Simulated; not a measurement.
# AgCoSb, PBE: a self-consistent calculation at fixed positions

Program: an electronic-structure code (development build), plane waves with its own PAW datasets. The cell is a known structure type with other elements put in, then strained and with its atoms displaced. It was generated, and needn't be a real material.

## Input

Lengths are in Å, energies in eV and positions fractional. Keys for the starting density, mixing and convergence are left out.

```yaml
crystal:
  lattice:
    - [-0.037426, 3.232147, 3.141937]
    - [3.212938, -0.039302, 3.143813]
    - [3.259639, 3.280724, -0.086003]
  atoms:
    - { symbol: Ag, position: [0.246914, 0.257203, 0.268291] }
    - { symbol: Co, position: [0.497786, 0.508372, 0.499545] }
    - { symbol: Sb, position: [0.978404, 0.018686, 0.000645] }
kpoints:
  mp_grid: { grid: [5, 5, 5], shift: [0.0, 0.0, 0.0] }
magnetization:
  spin_polarized: false
scf:
  occupations: { method: fermi_dirac }
  lower_state_search: "off"
hamiltonian:
  pseudopotentials: { kind: paw }
  xc: pbe
basis:
  ecutwfc: 420
```

## Result

- Free energy: -19199.0834 eV per cell, -6399.6945 eV per atom (its zero depends on the PAW datasets)
- Energy extrapolated to zero smearing: -19198.9842 eV per cell
- Valence electrons: 51
- k-points at the start of the run: 63
- Spin: not polarised

Electrons near each atom are the smooth valence density's integral over a sphere (radii in Å: Ag 1.40, Co 1.39, Sb 1.40). The spheres may overlap, only waves up to 11 Å⁻¹ are summed, and the values aren't ionic charges.

| Atom | Electrons |
|---|---|
| Ag 1 | 18.17 |
| Co 2 | 16.06 |
| Sb 3 | 12.99 |

Long-wave Fourier components of the smooth valence density, as its integral over the cell times exp(-iG·r), in electrons:

| h k l | d, Å | Re | Im |
|---|---|---|---|
| 0 0 1 | 3.810 | -5.13 | -14.5 |
| 0 1 0 | 3.736 | -4.19 | -14.9 |
| 1 0 0 | 3.734 | -3.31 | -13.2 |
| 1 1 1 | 3.675 | -1.50 | 14.8 |
| 1 0 1 | 3.275 | 9.15 | 2.74 |
| 0 1 1 | 3.254 | 9.23 | 0.35 |
| 1 1 0 | 3.184 | 9.03 | 0.01 |
| 0 1 -1 | 2.315 | 27.5 | -0.68 |
| 1 1 2 | 2.311 | 27.3 | -2.79 |
| 1 0 -1 | 2.306 | 27.4 | 2.39 |
| 1 -1 0 | 2.306 | 27.3 | 3.06 |
| 2 1 1 | 2.253 | 26.8 | -0.41 |
| 1 2 1 | 2.247 | 26.6 | -3.40 |
| 1 0 2 | 1.990 | -2.08 | 8.58 |

This state isn't known to be the ground state.
